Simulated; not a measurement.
# EuPdCaMg2Sb2, PBE: a self-consistent calculation at fixed positions

Program: an electronic-structure code (development build), plane waves with its own PAW datasets. The cell is a stack of two films. It was generated, and needn't be a real material.

## Input

Lengths are in Å, energies in eV and positions fractional. Keys for the starting density, mixing and convergence are left out.

```yaml
crystal:
  lattice:
    - [4.128704, 0.003698, -0.018155]
    - [-2.067554, -3.570924, 0.006032]
    - [-0.05414, 0.010489, 12.37796]
  atoms:
    - { symbol: Eu, position: [0.549474, 0.529676, 0.15348] }
    - { symbol: Pd, position: [0.884994, 0.189306, 0.059636] }
    - { symbol: Ca, position: [0.398909, 0.439468, 0.600728] }
    - { symbol: Mg, position: [0.701164, 0.077954, 0.34331] }
    - { symbol: Mg, position: [0.037824, 0.725758, 0.871355] }
    - { symbol: Sb, position: [0.744627, 0.105995, 0.778528] }
    - { symbol: Sb, position: [0.073696, 0.750655, 0.418837] }
kpoints:
  mp_grid: { grid: [5, 5, 2], shift: [0.0, 0.0, 0.0] }
magnetization:
  spin_polarized: false
scf:
  occupations: { method: fermi_dirac }
  lower_state_search: "off"
hamiltonian:
  pseudopotentials: { kind: paw }
  xc: pbe
basis:
  ecutwfc: 420
```

## Result

- Free energy: -34367.5969 eV per cell, -4909.6567 eV per atom (its zero depends on the PAW datasets)
- Energy extrapolated to zero smearing: -34367.1177 eV per cell
- Valence electrons: 95
- k-points at the start of the run: 26
- Spin: not polarised

Electrons near each atom are the smooth valence density's integral over a sphere (radii in Å: Eu 1.40, Pd 1.40, Ca 1.40, Mg 1.40, Sb 1.40). The spheres may overlap, only waves up to 11 Å⁻¹ are summed, and the values aren't ionic charges.

| Atom | Electrons |
|---|---|
| Eu 1 | 14.92 |
| Pd 2 | 17.37 |
| Ca 3 | 8.40 |
| Mg 4 | 9.29 |
| Mg 5 | 9.06 |
| Sb 6 | 13.33 |
| Sb 7 | 13.41 |

Long-wave Fourier components of the smooth valence density, as its integral over the cell times exp(-iG·r), in electrons:

| h k l | d, Å | Re | Im |
|---|---|---|---|
| 0 0 1 | 12.378 | 9.18 | -8.04 |
| 0 0 2 | 6.189 | -0.03 | 0.43 |
| 0 0 3 | 4.126 | -7.83 | -26.4 |
| 1 -1 0 | 3.577 | -6.77 | 9.62 |
| 1 0 0 | 3.571 | 8.16 | 19.4 |
| 0 1 0 | 3.569 | 1.78 | -4.73 |
| 1 -1 -1 | 3.442 | 0.94 | 16.0 |
| 1 0 -1 | 3.439 | 2.31 | 8.83 |
| 0 1 -1 | 3.431 | -1.22 | -15.6 |
| 1 -1 1 | 3.430 | 0.96 | 5.35 |
| 0 1 1 | 3.428 | 1.14 | -6.03 |
| 1 0 1 | 3.423 | 8.97 | 17.5 |
| 1 -1 -2 | 3.106 | -13.7 | 21.4 |
| 1 0 -2 | 3.104 | 12.9 | -28.6 |

This state isn't known to be the ground state.
